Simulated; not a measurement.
# Ni2Yb4O8, a composed functional +U: a self-consistent calculation at fixed positions

Program: an electronic-structure code (development build), plane waves with its own PAW datasets. The cell is a known structure type with other elements put in, at an estimated volume. It was generated, and needn't be a real material.

## Input

Lengths are in Å, energies in eV and positions fractional. Keys for the starting density, mixing and convergence are left out.

```yaml
crystal:
  lattice:
    - [-5.217167, 0.0, 0.0]
    - [0.0, -5.411518, 0.0]
    - [2.608584, 0.0, 5.875559]
  atoms:
    - { symbol: Ni, position: [0.0, 0.0, 0.0] }
    - { symbol: Ni, position: [0.5, 0.5, 0.0] }
    - { symbol: Yb, position: [0.3632, 0.015, 0.7264] }
    - { symbol: Yb, position: [0.8632, 0.485, 0.7264] }
    - { symbol: Yb, position: [0.6368, 0.985, 0.2736] }
    - { symbol: Yb, position: [0.1368, 0.515, 0.2736] }
    - { symbol: O, position: [0.7321, 0.75, 0.9642] }
    - { symbol: O, position: [0.7679, 0.25, 0.0358] }
    - { symbol: O, position: [0.2679, 0.25, 0.0358] }
    - { symbol: O, position: [0.2321, 0.75, 0.9642] }
    - { symbol: O, position: [0.1794, 0.937, 0.3588] }
    - { symbol: O, position: [0.6794, 0.563, 0.3588] }
    - { symbol: O, position: [0.8206, 0.063, 0.6412] }
    - { symbol: O, position: [0.3206, 0.437, 0.6412] }
kpoints:
  mp_grid: { grid: [4, 4, 3], shift: [0.0, 0.0, 0.5] }
magnetization:
  spin_polarized: false
scf:
  occupations: { method: gaussian, width: 0.2939 }
hamiltonian:
  pseudopotentials: { kind: paw }
  xc: { exchange: { slater: 0.5, rpw86: 0.5 }, correlation: pbe }
  hubbard:
    projectors: all-electron-ortho-atomic
    sites:
      - { species: Ni, l: d, u_eff: 1.11 }
      - { species: Yb, l: f, u_eff: 3.08 }
total_charge: 1
basis:
  ecutwfc: 420
```

## Result

- Free energy: -70800.5023 eV per cell, -5057.1787 eV per atom (its zero depends on the PAW datasets)
- Energy extrapolated to zero smearing: -70800.0429 eV per cell
- Valence electrons: 179
- k-points at the start of the run: 21
- Spin: not polarised

Electrons near each atom are the smooth valence density's integral over a sphere (radii in Å: Ni 1.38, Yb 1.40, O 0.95). The spheres may overlap, only waves up to 11 Å⁻¹ are summed, and the values aren't ionic charges.

| Atom | Electrons |
|---|---|
| Ni 1 | 18.52 |
| Ni 2 | 18.52 |
| Yb 3 | 22.06 |
| Yb 4 | 22.06 |
| Yb 5 | 22.06 |
| Yb 6 | 22.06 |
| O 7 | 5.68 |
| O 8 | 5.68 |
| O 9 | 5.68 |
| O 10 | 5.68 |
| O 11 | 5.55 |
| O 12 | 5.55 |
| O 13 | 5.55 |
| O 14 | 5.55 |

Eigenvalues of the Hubbard occupation matrices (for one spin):

- Ni 1 3d: 0.58 0.62 0.98 0.98 0.98
- Ni 2 3d: 0.58 0.62 0.98 0.98 0.98
- Yb 3 4f: 0.91 0.93 0.95 0.96 0.99 0.99 0.99
- Yb 4 4f: 0.91 0.93 0.95 0.96 0.99 0.99 0.99
- Yb 5 4f: 0.91 0.93 0.95 0.96 0.99 0.99 0.99
- Yb 6 4f: 0.91 0.93 0.95 0.96 0.99 0.99 0.99

Long-wave Fourier components of the smooth valence density, as its integral over the cell times exp(-iG·r), in electrons:

| h k l | d, Å | Re | Im |
|---|---|---|---|
| 0 0 1 | 5.876 | 27.9 | 0.00 |
| 0 1 1 | 3.981 | 8.63 | 0.00 |
| 0 1 -1 | 3.981 | -8.63 | 0.00 |
| 1 1 0 | 3.578 | -10.1 | 0.00 |
| 1 -1 0 | 3.578 | -10.1 | 0.00 |
| 1 1 -1 | 3.578 | -10.1 | 0.00 |
| 1 -1 -1 | 3.578 | -10.1 | 0.00 |
| 0 0 2 | 2.938 | -23.1 | 0.00 |
| 1 1 1 | 2.711 | 62.3 | 0.00 |
| 1 -1 1 | 2.711 | 62.3 | 0.00 |
| 1 1 -2 | 2.711 | 62.3 | 0.00 |
| 1 -1 -2 | 2.711 | 62.3 | 0.00 |
| 0 2 0 | 2.706 | 80.9 | 0.00 |
| 2 0 -1 | 2.609 | 84.9 | 0.00 |

This state isn't known to be the ground state.
